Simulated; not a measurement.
# Cr2Ho2O8, r2SCAN: a self-consistent calculation at fixed positions

Program: an electronic-structure code (development build), plane waves with its own PAW datasets. The cell matches entry 1528417 of the Crystallography Open Database, at 0.984 times its volume per atom.

## Input

Lengths are in Å, energies in eV and positions fractional. Keys for the starting density, mixing and convergence are left out.

```yaml
crystal:
  lattice:
    - [-2.48761129, 2.48761129, 5.60337961]
    - [2.48761129, -2.48761129, 5.60337961]
    - [2.48761129, 2.48761129, -5.60337961]
  atoms:
    - { symbol: Cr, position: [0.375, 0.125, 0.25] }
    - { symbol: Cr, position: [0.625, 0.875, 0.75] }
    - { symbol: Ho, position: [0.875, 0.625, 0.25] }
    - { symbol: Ho, position: [0.125, 0.375, 0.75] }
    - { symbol: O, position: [0.2091, 0.3437, 0.1494] }
    - { symbol: O, position: [0.8437, 0.1943, 0.1346] }
    - { symbol: O, position: [0.6943, 0.0597, 0.3506] }
    - { symbol: O, position: [0.5597, 0.7091, 0.3654] }
    - { symbol: O, position: [0.7909, 0.6563, 0.8506] }
    - { symbol: O, position: [0.1563, 0.8057, 0.8654] }
    - { symbol: O, position: [0.3057, 0.9403, 0.6494] }
    - { symbol: O, position: [0.4403, 0.2909, 0.6346] }
kpoints:
  mp_grid: { grid: [4, 4, 5], shift: [0.5, 0.5, 0.5] }
magnetization:
  spin_polarized: false
scf:
  occupations: { method: gaussian, width: 0.0363 }
  lower_state_search: standard
hamiltonian:
  pseudopotentials: { kind: paw }
  xc: r2scan
basis:
  ecutwfc: 500
```

## Result

- Free energy: -33980.2139 eV per cell, -2831.6845 eV per atom (its zero depends on the PAW datasets)
- Energy extrapolated to zero smearing: -33980.1884 eV per cell
- Valence electrons: 118
- k-points at the start of the run: 40
- Spin: not polarised

Electrons near each atom are the smooth valence density's integral over a sphere (radii in Å: Cr 1.40, Ho 1.40, O 0.95). The spheres may overlap, only waves up to 11 Å⁻¹ are summed, and the values aren't ionic charges.

| Atom | Electrons |
|---|---|
| Cr 1 | 16.95 |
| Cr 2 | 16.95 |
| Ho 3 | 18.90 |
| Ho 4 | 18.90 |
| O 5 | 5.81 |
| O 6 | 5.81 |
| O 7 | 5.81 |
| O 8 | 5.81 |
| O 9 | 5.81 |
| O 10 | 5.81 |
| O 11 | 5.81 |
| O 12 | 5.81 |

Long-wave Fourier components of the smooth valence density, as its integral over the cell times exp(-iG·r), in electrons:

| h k l | d, Å | Re | Im |
|---|---|---|---|
| 0 1 0 | 4.547 | -2.77 | 0.00 |
| 0 1 -1 | 4.547 | -2.77 | 0.00 |
| 1 0 0 | 4.547 | 2.77 | 0.00 |
| 1 0 -1 | 4.547 | -2.77 | 0.00 |
| 1 2 -2 | 2.987 | 2.15 | 0.00 |
| 1 2 -1 | 2.987 | -2.20 | 0.00 |
| 2 1 -2 | 2.987 | -2.20 | 0.00 |
| 2 1 -1 | 2.987 | -2.15 | 0.00 |
| 0 2 -1 | 2.979 | 45.8 | 0.00 |
| 1 1 0 | 2.979 | -45.8 | 0.00 |
| 1 1 -2 | 2.979 | 45.8 | 0.00 |
| 2 0 -1 | 2.979 | -45.8 | 0.00 |
| 2 2 -2 | 2.802 | -31.4 | 0.00 |
| 1 -1 1 | 2.488 | -20.7 | 0.00 |

This state isn't known to be the ground state.
